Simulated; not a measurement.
# Ga2N2, revPBE with spin-orbit coupling: a self-consistent calculation at fixed positions

Program: an electronic-structure code (development build), plane waves with its own PAW datasets. The cell is strained, with displaced atoms. It was generated, and needn't be a real material.

## Input

Lengths are in Å, energies in eV and positions fractional. Keys for the starting density, mixing and convergence are left out.

```yaml
crystal:
  lattice:
    - [1.594486, 2.754894, -0.000318]
    - [-1.580321, 2.746715, -0.002251]
    - [0.003143, -0.002413, 5.117398]
  atoms:
    - { symbol: Ga, position: [0.689372, 0.676101, 0.004491] }
    - { symbol: Ga, position: [0.310219, 0.360537, 0.491369] }
    - { symbol: "N", position: [0.651457, 0.672421, 0.372543] }
    - { symbol: "N", position: [0.298067, 0.348673, 0.878043] }
kpoints:
  mp_grid: { grid: [6, 7, 4], shift: [0.0, 0.5, 0.5] }
magnetization:
  noncollinear: true
  spin_orbit: true
scf:
  occupations: { method: methfessel_paxton, width: 0.012 }
hamiltonian:
  pseudopotentials: { kind: paw_fr }
  xc: revpbe
basis:
  ecutwfc: 420
```

## Result

- Free energy: -8345.6573 eV per cell, -2086.4143 eV per atom (its zero depends on the PAW datasets)
- Energy extrapolated to zero smearing: -8345.6573 eV per cell
- Valence electrons: 36
- k-points at the start of the run: 84
- Spin: spinor wavefunctions, with every site's spin moment under 0.01 μB

Electrons near each atom are the smooth valence density's integral over a sphere (radii in Å: Ga 1.40, N 1.02). The spheres may overlap, only waves up to 11 Å⁻¹ are summed, and the values aren't ionic charges.

| Atom | Electrons |
|---|---|
| Ga 1 | 13.18 |
| Ga 2 | 13.01 |
| N 3 | 5.09 |
| N 4 | 5.05 |

Long-wave Fourier components of the smooth valence density, as its integral over the cell times exp(-iG·r), in electrons:

| h k l | d, Å | Re | Im |
|---|---|---|---|
| 0 0 1 | 5.117 | 0.14 | -1.01 |
| 1 0 0 | 2.756 | -9.30 | -0.48 |
| 1 1 0 | 2.751 | -13.3 | 0.78 |
| 0 1 0 | 2.744 | -12.8 | 1.31 |
| 0 0 2 | 2.559 | 16.5 | 6.52 |
| 1 0 1 | 2.427 | 3.88 | 12.1 |
| 1 0 -1 | 2.426 | -2.84 | 10.4 |
| 1 1 -1 | 2.424 | 1.35 | -9.69 |
| 1 1 1 | 2.422 | -5.00 | -9.51 |
| 0 1 -1 | 2.420 | -1.99 | 9.67 |
| 0 1 1 | 2.417 | 4.53 | 10.1 |
| 1 0 2 | 1.876 | -3.63 | -1.80 |
| 1 0 -2 | 1.875 | -6.16 | 1.59 |
| 1 1 -2 | 1.874 | -6.86 | 2.96 |

This state isn't known to be the ground state.
